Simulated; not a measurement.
# Sc14As14, r2SCAN: a self-consistent calculation at fixed positions

Program: an electronic-structure code (development build), plane waves with its own PAW datasets. The cell is a slab in vacuum. It was generated, and needn't be a real material.

## Input

Lengths are in Å, energies in eV and positions fractional. Keys for the starting density, mixing and convergence are left out.

```yaml
crystal:
  lattice:
    - [3.826085, 0.0, 0.0]
    - [1.949067, 3.359035, 0.0]
    - [0.0, 0.0, 56.899226]
  atoms:
    - { symbol: Sc, position: [0.251126, 0.184731, 0.044807] }
    - { symbol: Sc, position: [0.576928, 0.6416, 0.094488] }
    - { symbol: Sc, position: [0.047002, 0.854141, 0.157518] }
    - { symbol: Sc, position: [0.302397, 0.265087, 0.209487] }
    - { symbol: Sc, position: [0.704039, 0.550556, 0.268643] }
    - { symbol: Sc, position: [0.0208, 0.911247, 0.315876] }
    - { symbol: Sc, position: [0.415821, 0.206608, 0.376432] }
    - { symbol: Sc, position: [0.775435, 0.574722, 0.433716] }
    - { symbol: Sc, position: [0.139618, 0.879159, 0.487849] }
    - { symbol: Sc, position: [0.430888, 0.258999, 0.544347] }
    - { symbol: Sc, position: [0.870082, 0.569117, 0.599411] }
    - { symbol: Sc, position: [0.210964, 0.87257, 0.654332] }
    - { symbol: Sc, position: [0.521433, 0.239216, 0.71746] }
    - { symbol: Sc, position: [0.837215, 0.530553, 0.767257] }
    - { symbol: As, position: [0.544615, 0.547466, 0.010848] }
    - { symbol: As, position: [0.974141, 0.918801, 0.070197] }
    - { symbol: As, position: [0.322332, 0.188029, 0.123226] }
    - { symbol: As, position: [0.613321, 0.553947, 0.177321] }
    - { symbol: As, position: [0.073625, 0.844266, 0.239161] }
    - { symbol: As, position: [0.364147, 0.190227, 0.294217] }
    - { symbol: As, position: [0.709865, 0.552971, 0.347455] }
    - { symbol: As, position: [0.041924, 0.934135, 0.40397] }
    - { symbol: As, position: [0.422015, 0.204366, 0.462011] }
    - { symbol: As, position: [0.782637, 0.556074, 0.510566] }
    - { symbol: As, position: [0.209865, 0.909223, 0.571526] }
    - { symbol: As, position: [0.481646, 0.277549, 0.628832] }
    - { symbol: As, position: [0.865718, 0.555167, 0.68373] }
    - { symbol: As, position: [0.14254, 0.916805, 0.741406] }
kpoints:
  mp_grid: { grid: [5, 5, 1], shift: [0.5, 0.0, 0.0] }
magnetization:
  spin_polarized: false
scf:
  occupations: { method: fermi_dirac }
  lower_state_search: "off"
hamiltonian:
  pseudopotentials: { kind: paw }
  xc: r2scan
basis:
  ecutwfc: 500
```

## Result

- Free energy: -98106.6236 eV per cell, -3503.8080 eV per atom (its zero depends on the PAW datasets)
- Energy extrapolated to zero smearing: -98106.4611 eV per cell
- Valence electrons: 364
- k-points at the start of the run: 13
- Spin: not polarised

Electrons near each atom are the smooth valence density's integral over a sphere (radii in Å: Sc 1.40, As 1.40). The spheres may overlap, only waves up to 11 Å⁻¹ are summed, and the values aren't ionic charges.

| Atom | Electrons |
|---|---|
| Sc 1 | 9.58 |
| Sc 2 | 9.71 |
| Sc 3 | 9.80 |
| Sc 4 | 9.43 |
| Sc 5 | 9.59 |
| Sc 6 | 9.68 |
| Sc 7 | 9.51 |
| Sc 8 | 9.48 |
| Sc 9 | 9.77 |
| Sc 10 | 9.46 |
| Sc 11 | 9.49 |
| Sc 12 | 9.57 |
| Sc 13 | 9.54 |
| Sc 14 | 9.42 |
| As 15 | 13.70 |
| As 16 | 14.59 |
| As 17 | 14.21 |
| As 18 | 14.59 |
| As 19 | 14.29 |
| As 20 | 14.60 |
| As 21 | 14.24 |
| As 22 | 14.33 |
| As 23 | 14.41 |
| As 24 | 14.37 |
| As 25 | 14.40 |
| As 26 | 14.40 |
| As 27 | 14.18 |
| As 28 | 14.50 |

Long-wave Fourier components of the smooth valence density, as its integral over the cell times exp(-iG·r), in electrons:

| h k l | d, Å | Re | Im |
|---|---|---|---|
| 0 0 1 | 56.899 | -71.2 | -60.7 |
| 0 0 2 | 28.450 | -12.1 | -69.1 |
| 0 0 3 | 18.966 | 21.5 | -38.8 |
| 0 0 4 | 14.225 | 16.5 | -7.41 |
| 0 0 5 | 11.380 | -13.0 | -3.11 |
| 0 0 6 | 9.483 | -9.63 | -8.23 |
| 0 0 7 | 8.129 | 3.26 | -27.2 |
| 0 0 8 | 7.112 | 12.8 | -6.36 |
| 0 0 9 | 6.322 | -6.84 | 8.36 |
| 0 0 10 | 5.690 | -3.15 | 7.81 |
| 0 0 11 | 5.173 | 5.00 | -17.6 |
| 0 0 12 | 4.742 | 21.5 | 3.89 |
| 0 0 13 | 4.377 | 7.94 | -5.81 |
| 0 0 14 | 4.064 | 2.96 | -6.81 |

This state isn't known to be the ground state.
